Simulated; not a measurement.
# YV2O8K3, r2SCAN +U: a self-consistent calculation at fixed positions

Program: an electronic-structure code (development build), plane waves with its own PAW datasets. The cell matches entry 4331323 of the Crystallography Open Database, at 0.986 times its volume per atom.

## Input

Lengths are in Å, energies in eV and positions fractional. Keys for the starting density, mixing and convergence are left out.

```yaml
crystal:
  lattice:
    - [5.86131104, 0.0, 0.0]
    - [-2.93065552, 5.07604725, 0.0]
    - [0.0, 0.0, 7.59375649]
  atoms:
    - { symbol: "Y", position: [0.0, 0.0, 0.5] }
    - { symbol: V, position: [0.6667, 0.3333, 0.7485] }
    - { symbol: V, position: [0.3333, 0.6667, 0.2515] }
    - { symbol: O, position: [0.6667, 0.3333, 0.9587] }
    - { symbol: O, position: [0.3333, 0.6667, 0.0413] }
    - { symbol: O, position: [0.3504, 0.1752, 0.6735] }
    - { symbol: O, position: [0.8248, 0.1752, 0.6735] }
    - { symbol: O, position: [0.8248, 0.6496, 0.6735] }
    - { symbol: O, position: [0.1752, 0.3504, 0.3265] }
    - { symbol: O, position: [0.1752, 0.8248, 0.3265] }
    - { symbol: O, position: [0.6496, 0.8248, 0.3265] }
    - { symbol: K, position: [0.6667, 0.3333, 0.2931] }
    - { symbol: K, position: [0.3333, 0.6667, 0.7069] }
    - { symbol: K, position: [0.0, 0.0, 0.0] }
kpoints:
  mp_grid: { grid: [4, 4, 3], shift: [0.0, 0.0, 0.0] }
magnetization:
  spin_polarized: false
scf:
  occupations: { method: methfessel_paxton, width: 0.0192 }
  lower_state_search: "off"
hamiltonian:
  pseudopotentials: { kind: paw }
  xc: r2scan
  hubbard: { projectors: atomic, sites: [{ species: V, l: d, u_eff: 3.76 }] }
basis:
  ecutwfc: 500
```

## Result

- Free energy: -18878.7277 eV per cell, -1348.4806 eV per atom (its zero depends on the PAW datasets)
- Energy extrapolated to zero smearing: -18878.7277 eV per cell
- Valence electrons: 112
- k-points at the start of the run: 17
- Spin: not polarised

Electrons near each atom are the smooth valence density's integral over a sphere (radii in Å: Y 1.40, V 1.40, O 0.95, K 1.40). The spheres may overlap, only waves up to 11 Å⁻¹ are summed, and the values aren't ionic charges.

| Atom | Electrons |
|---|---|
| Y 1 | 9.09 |
| V 2 | 15.39 |
| V 3 | 15.39 |
| O 4 | 5.80 |
| O 5 | 5.80 |
| O 6 | 5.80 |
| O 7 | 5.80 |
| O 8 | 5.80 |
| O 9 | 5.80 |
| O 10 | 5.80 |
| O 11 | 5.80 |
| K 12 | 7.86 |
| K 13 | 7.86 |
| K 14 | 7.79 |

Eigenvalues of the Hubbard occupation matrices (for one spin):

- V 2 3d: 0.42 0.42 0.51 0.51 0.54
- V 3 3d: 0.42 0.42 0.51 0.51 0.54

Long-wave Fourier components of the smooth valence density, as its integral over the cell times exp(-iG·r), in electrons:

| h k l | d, Å | Re | Im |
|---|---|---|---|
| 0 0 1 | 7.594 | -10.9 | 0.00 |
| 0 1 0 | 5.076 | -4.68 | 0.00 |
| 1 0 0 | 5.076 | -4.68 | 0.00 |
| 1 -1 0 | 5.076 | -4.70 | 0.00 |
| 0 1 1 | 4.220 | 12.3 | 0.00 |
| 0 1 -1 | 4.220 | -23.5 | 0.00 |
| 1 0 1 | 4.220 | -23.5 | 0.00 |
| 1 0 -1 | 4.220 | 12.3 | 0.00 |
| 1 -1 1 | 4.220 | 12.3 | 0.00 |
| 1 -1 -1 | 4.220 | -23.5 | 0.00 |
| 0 0 2 | 3.797 | -25.2 | 0.00 |
| 0 1 2 | 3.040 | 18.2 | 0.00 |
| 0 1 -2 | 3.040 | 16.4 | 0.00 |
| 1 0 2 | 3.040 | 16.4 | 0.00 |

This state isn't known to be the ground state.
